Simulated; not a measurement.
# Zn4Ho2B2CaIr2, a composed functional: a self-consistent calculation at fixed positions

Program: an electronic-structure code (development build), plane waves with its own PAW datasets. The cell is a stack of two films. It was generated, and needn't be a real material.

## Input

Lengths are in Å, energies in eV and positions fractional. Keys for the starting density, mixing and convergence are left out.

```yaml
crystal:
  lattice:
    - [5.638398, 0.059434, 0.006492]
    - [-1.487983, 3.818641, 0.015376]
    - [0.010972, 0.042458, 9.68388]
  atoms:
    - { symbol: Zn, position: [0.220808, 0.454247, 0.222013], spin: 0.0 }
    - { symbol: Zn, position: [0.620219, 0.614273, 0.457651], spin: 0.0 }
    - { symbol: Zn, position: [0.741766, 0.19437, 0.323659], spin: 0.0 }
    - { symbol: Zn, position: [0.367338, 0.014821, 0.125421], spin: 0.0 }
    - { symbol: Ho, position: [0.759281, 0.699843, 0.138172], spin: 4.0 }
    - { symbol: Ho, position: [0.195548, 0.893188, 0.431943], spin: 4.0 }
    - { symbol: B, position: [0.605992, 0.121647, 0.634468], spin: 0.0 }
    - { symbol: B, position: [0.223253, 0.904747, 0.717991], spin: 0.0 }
    - { symbol: Ca, position: [0.499659, 0.576061, 0.860426], spin: 0.0 }
    - { symbol: Ir, position: [0.067154, 0.822369, 0.935658], spin: 1.0 }
    - { symbol: Ir, position: [0.981882, 0.297757, 0.764661], spin: 1.0 }
kpoints:
  mp_grid: { grid: [4, 5, 2], shift: [0.5, 0.5, 0.0] }
magnetization:
  spin_polarized: true
scf:
  occupations: { method: fermi_dirac, width: 0.0893 }
hamiltonian:
  pseudopotentials: { kind: paw }
  xc: { exchange: { rpbe: 0.39, pbe: 0.61 }, correlation: lda }
basis:
  ecutwfc: 420
```

## Result

- Free energy: -62440.3887 eV per cell, -5676.3990 eV per atom (its zero depends on the PAW datasets)
- Energy extrapolated to zero smearing: -62440.2510 eV per cell
- Valence electrons: 140
- k-points at the start of the run: 20
- Spin: collinear
- Total spin moment of the cell: about 7.1 μB

Electrons near each atom are the smooth valence density's integral over a sphere (radii in Å: Zn 1.40, Ho 1.40, B 1.15, Ca 1.40, Ir 1.40). The spheres may overlap, only waves up to 11 Å⁻¹ are summed, and the values aren't ionic charges. The spin moments are the program's own, from other spheres that don't overlap.

| Atom | Electrons | Spin moment, μB |
|---|---|---|
| Zn 1 | 11.48 | 0.00 |
| Zn 2 | 11.28 | 0.00 |
| Zn 3 | 11.48 | 0.00 |
| Zn 4 | 11.66 | 0.00 |
| Ho 5 | 19.18 | 3.50 |
| Ho 6 | 18.92 | 3.43 |
| B 7 | 2.34 | 0.00 |
| B 8 | 2.54 | -0.01 |
| Ca 9 | 8.52 | 0.00 |
| Ir 10 | 16.10 | 0.02 |
| Ir 11 | 15.81 | 0.00 |

Long-wave Fourier components of the smooth valence density, as its integral over the cell times exp(-iG·r), in electrons:

| h k l | d, Å | Re | Im |
|---|---|---|---|
| 0 0 1 | 9.684 | 8.46 | -21.9 |
| 1 0 0 | 5.275 | 11.3 | -4.45 |
| 0 0 2 | 4.842 | -6.40 | 12.4 |
| 1 0 1 | 4.643 | 11.1 | 15.6 |
| 1 0 -1 | 4.622 | 3.44 | -12.1 |
| 0 1 0 | 3.834 | 2.49 | 20.5 |
| 1 -1 0 | 3.806 | 3.97 | -15.9 |
| 1 0 2 | 3.576 | 1.77 | 3.01 |
| 0 1 1 | 3.576 | 6.20 | 5.14 |
| 1 0 -2 | 3.558 | -15.2 | -15.9 |
| 0 1 -1 | 3.554 | -13.9 | 12.3 |
| 1 -1 -1 | 3.548 | 20.2 | -0.13 |
| 1 -1 1 | 3.536 | -0.99 | -4.72 |
| 0 0 3 | 3.228 | -26.4 | -21.7 |

This state isn't known to be the ground state. An open f shell has many self-consistent states, and a run often ends in a higher one.
